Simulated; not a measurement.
# Pd2Ge2Pr2, a composed functional: a self-consistent calculation at fixed positions

Program: an electronic-structure code (development build), plane waves with its own PAW datasets. The cell is a known structure type with other elements put in, at an estimated volume. It was generated, and needn't be a real material.

## Input

Lengths are in Å, energies in eV and positions fractional. Keys for the starting density, mixing and convergence are left out.

```yaml
crystal:
  lattice:
    - [4.216921, 0.0, 0.0]
    - [0.0, 4.216921, 0.0]
    - [0.0, 0.0, 6.968236]
  atoms:
    - { symbol: Pd, position: [0.0, 0.0, 0.0] }
    - { symbol: Pd, position: [0.5, 0.5, 0.0] }
    - { symbol: Ge, position: [0.0, 0.5, 0.83] }
    - { symbol: Ge, position: [0.5, 0.0, 0.17] }
    - { symbol: Pr, position: [0.0, 0.5, 0.33] }
    - { symbol: Pr, position: [0.5, 0.0, 0.67] }
kpoints:
  mp_grid: { grid: [4, 4, 3], shift: [0.0, 0.0, 0.5] }
magnetization:
  spin_polarized: false
scf:
  occupations: { method: fermi_dirac }
  lower_state_search: standard
hamiltonian:
  pseudopotentials: { kind: paw }
  xc: { exchange: r2scan, correlation: pbe }
basis:
  ecutwfc: 500
```

## Result

- Free energy: -36471.9699 eV per cell, -6078.6617 eV per atom (its zero depends on the PAW datasets)
- Energy extrapolated to zero smearing: -36471.6680 eV per cell
- Valence electrons: 90
- k-points at the start of the run: 12
- Spin: not polarised

Electrons near each atom are the smooth valence density's integral over a sphere (radii in Å: Pd 1.40, Ge 1.40, Pr 1.40). The spheres may overlap, only waves up to 11 Å⁻¹ are summed, and the values aren't ionic charges.

| Atom | Electrons |
|---|---|
| Pd 1 | 17.75 |
| Pd 2 | 17.75 |
| Ge 3 | 13.46 |
| Ge 4 | 13.46 |
| Pr 5 | 10.42 |
| Pr 6 | 10.42 |

Long-wave Fourier components of the smooth valence density, as the integral over the cell of the density times exp(-iG·r), in electrons:

| h k l | d, Å | Re | Im |
|---|---|---|---|
| 0 0 1 | 6.968 | 35.0 | 0.00 |
| 0 1 1 | 3.608 | 0.00 | -6.51 |
| 0 1 -1 | 3.608 | 0.00 | 6.51 |
| 1 0 1 | 3.608 | 0.00 | 6.51 |
| 1 0 -1 | 3.608 | 0.00 | -6.51 |
| 0 0 2 | 3.484 | 7.09 | 0.00 |
| 1 1 0 | 2.982 | -7.01 | 0.00 |
| 1 -1 0 | 2.982 | -7.01 | 0.00 |
| 1 1 1 | 2.741 | 17.5 | 0.00 |
| 1 1 -1 | 2.741 | 17.5 | 0.00 |
| 1 -1 1 | 2.741 | 17.5 | 0.00 |
| 1 -1 -1 | 2.741 | 17.5 | 0.00 |
| 0 1 2 | 2.686 | 0.00 | -23.1 |
| 0 1 -2 | 2.686 | 0.00 | 23.1 |

This state isn't known to be the ground state. Spin polarisation was switched off, and a magnetic state may lie much lower.
